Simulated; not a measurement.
# Mo6Se8, r2SCAN: a self-consistent calculation at fixed positions

Program: an electronic-structure code (development build), plane waves with its own PAW datasets. The cell is a known structure type with other elements put in, at an estimated volume. It was generated, and needn't be a real material.

## Input

Lengths are in Å, energies in eV and positions fractional. Keys for the starting density, mixing and convergence are left out.

```yaml
crystal:
  lattice:
    - [4.828407, 2.787678, 3.691703]
    - [-4.828407, 2.787678, 3.691703]
    - [0.0, -5.575365, 3.691703]
  atoms:
    - { symbol: Mo, position: [0.95521, 0.25991, 0.08152] }
    - { symbol: Mo, position: [0.08152, 0.95521, 0.25991] }
    - { symbol: Mo, position: [0.25991, 0.08152, 0.95521] }
    - { symbol: Mo, position: [0.04479, 0.74009, 0.91848] }
    - { symbol: Mo, position: [0.91848, 0.04479, 0.74009] }
    - { symbol: Mo, position: [0.74009, 0.91848, 0.04479] }
    - { symbol: Se, position: [0.29112, 0.29112, 0.29112] }
    - { symbol: Se, position: [0.70888, 0.70888, 0.70888] }
    - { symbol: Se, position: [0.87742, 0.61856, 0.24499] }
    - { symbol: Se, position: [0.24499, 0.87742, 0.61856] }
    - { symbol: Se, position: [0.61856, 0.24499, 0.87742] }
    - { symbol: Se, position: [0.12258, 0.38144, 0.75501] }
    - { symbol: Se, position: [0.75501, 0.12258, 0.38144] }
    - { symbol: Se, position: [0.38144, 0.75501, 0.12258] }
kpoints:
  mp_grid: { grid: [3, 3, 3], shift: [0.0, 0.0, 0.0] }
magnetization:
  spin_polarized: false
scf:
  occupations: { method: fermi_dirac }
  lower_state_search: "off"
hamiltonian:
  pseudopotentials: { kind: paw }
  xc: r2scan
basis:
  ecutwfc: 500
```

## Result

- Free energy: -73638.5372 eV per cell, -5259.8955 eV per atom (its zero depends on the PAW datasets)
- Energy extrapolated to zero smearing: -73638.4118 eV per cell
- Valence electrons: 212
- k-points at the start of the run: 6
- Spin: not polarised

Electrons near each atom are the smooth valence density's integral over a sphere (radii in Å: Mo 1.40, Se 1.40). The spheres may overlap, only waves up to 11 Å⁻¹ are summed, and the values aren't ionic charges.

| Atom | Electrons |
|---|---|
| Mo 1 | 13.00 |
| Mo 2 | 13.00 |
| Mo 3 | 13.00 |
| Mo 4 | 13.00 |
| Mo 5 | 13.00 |
| Mo 6 | 13.00 |
| Se 7 | 15.06 |
| Se 8 | 15.06 |
| Se 9 | 15.16 |
| Se 10 | 15.16 |
| Se 11 | 15.16 |
| Se 12 | 15.16 |
| Se 13 | 15.16 |
| Se 14 | 15.16 |

Long-wave Fourier components of the smooth valence density, as its integral over the cell times exp(-iG·r), in electrons:

| h k l | d, Å | Re | Im |
|---|---|---|---|
| 0 1 0 | 6.674 | 36.2 | 0.00 |
| 0 0 1 | 6.674 | 36.2 | 0.00 |
| 1 0 0 | 6.674 | 36.2 | 0.00 |
| 0 1 -1 | 4.828 | 5.98 | 0.00 |
| 1 0 -1 | 4.828 | 5.98 | 0.00 |
| 1 -1 0 | 4.828 | 5.98 | 0.00 |
| 0 1 1 | 4.617 | 0.69 | 0.00 |
| 1 1 0 | 4.617 | 0.69 | 0.00 |
| 1 0 1 | 4.617 | 0.69 | 0.00 |
| 1 1 -1 | 3.912 | -4.77 | 0.00 |
| 1 -1 -1 | 3.912 | -4.77 | 0.00 |
| 1 -1 1 | 3.912 | -4.77 | 0.00 |
| 1 1 1 | 3.692 | -2.66 | 0.00 |
| 0 2 0 | 3.337 | -34.2 | 0.00 |

This state isn't known to be the ground state.
